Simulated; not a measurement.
# KGa, a composed functional: a self-consistent calculation at fixed positions

Program: an electronic-structure code (development build), plane waves with its own PAW datasets. The cell is a known structure type with other elements put in, at an estimated volume. It was generated, and needn't be a real material.

## Input

Lengths are in Å, energies in eV and positions fractional. Keys for the starting density, mixing and convergence are left out.

```yaml
crystal:
  lattice:
    - [0.0, 3.18447, 3.18447]
    - [3.18447, 0.0, 3.18447]
    - [3.18447, 3.18447, 0.0]
  atoms:
    - { symbol: K, position: [0.0, 0.0, 0.0] }
    - { symbol: Ga, position: [0.5, 0.5, 0.5] }
kpoints:
  mp_grid: { grid: [5, 5, 5], shift: [0.0, 0.0, 0.0] }
magnetization:
  spin_polarized: false
scf:
  occupations: { method: fermi_dirac }
  lower_state_search: "off"
hamiltonian:
  pseudopotentials: { kind: paw }
  xc: { exchange: r2scan, correlation: pbesol }
basis:
  ecutwfc: 500
```

## Result

- Free energy: -5339.8696 eV per cell, -2669.9348 eV per atom (its zero depends on the PAW datasets)
- Energy extrapolated to zero smearing: -5339.8450 eV per cell
- Valence electrons: 22
- k-points at the start of the run: 10
- Spin: not polarised

Electrons near each atom are the smooth valence density's integral over a sphere (radii in Å: K 1.40, Ga 1.40). The spheres may overlap, only waves up to 11 Å⁻¹ are summed, and the values aren't ionic charges.

| Atom | Electrons |
|---|---|
| K 1 | 7.94 |
| Ga 2 | 11.70 |

Long-wave Fourier components of the smooth valence density, as its integral over the cell times exp(-iG·r), in electrons:

| h k l | d, Å | Re | Im |
|---|---|---|---|
| 0 0 1 | 3.677 | -4.10 | 0.00 |
| 0 1 0 | 3.677 | -4.10 | 0.00 |
| 1 0 0 | 3.677 | -4.10 | 0.00 |
| 1 1 1 | 3.677 | -4.10 | 0.00 |
| 0 1 1 | 3.184 | 14.6 | 0.00 |
| 1 0 1 | 3.184 | 14.6 | 0.00 |
| 1 1 0 | 3.184 | 14.6 | 0.00 |
| 0 1 -1 | 2.252 | 11.2 | 0.00 |
| 1 0 -1 | 2.252 | 11.2 | 0.00 |
| 1 1 2 | 2.252 | 11.2 | 0.00 |
| 1 -1 0 | 2.252 | 11.2 | 0.00 |
| 1 2 1 | 2.252 | 11.2 | 0.00 |
| 2 1 1 | 2.252 | 11.2 | 0.00 |
| 0 1 2 | 1.920 | -4.00 | 0.00 |

This state isn't known to be the ground state.
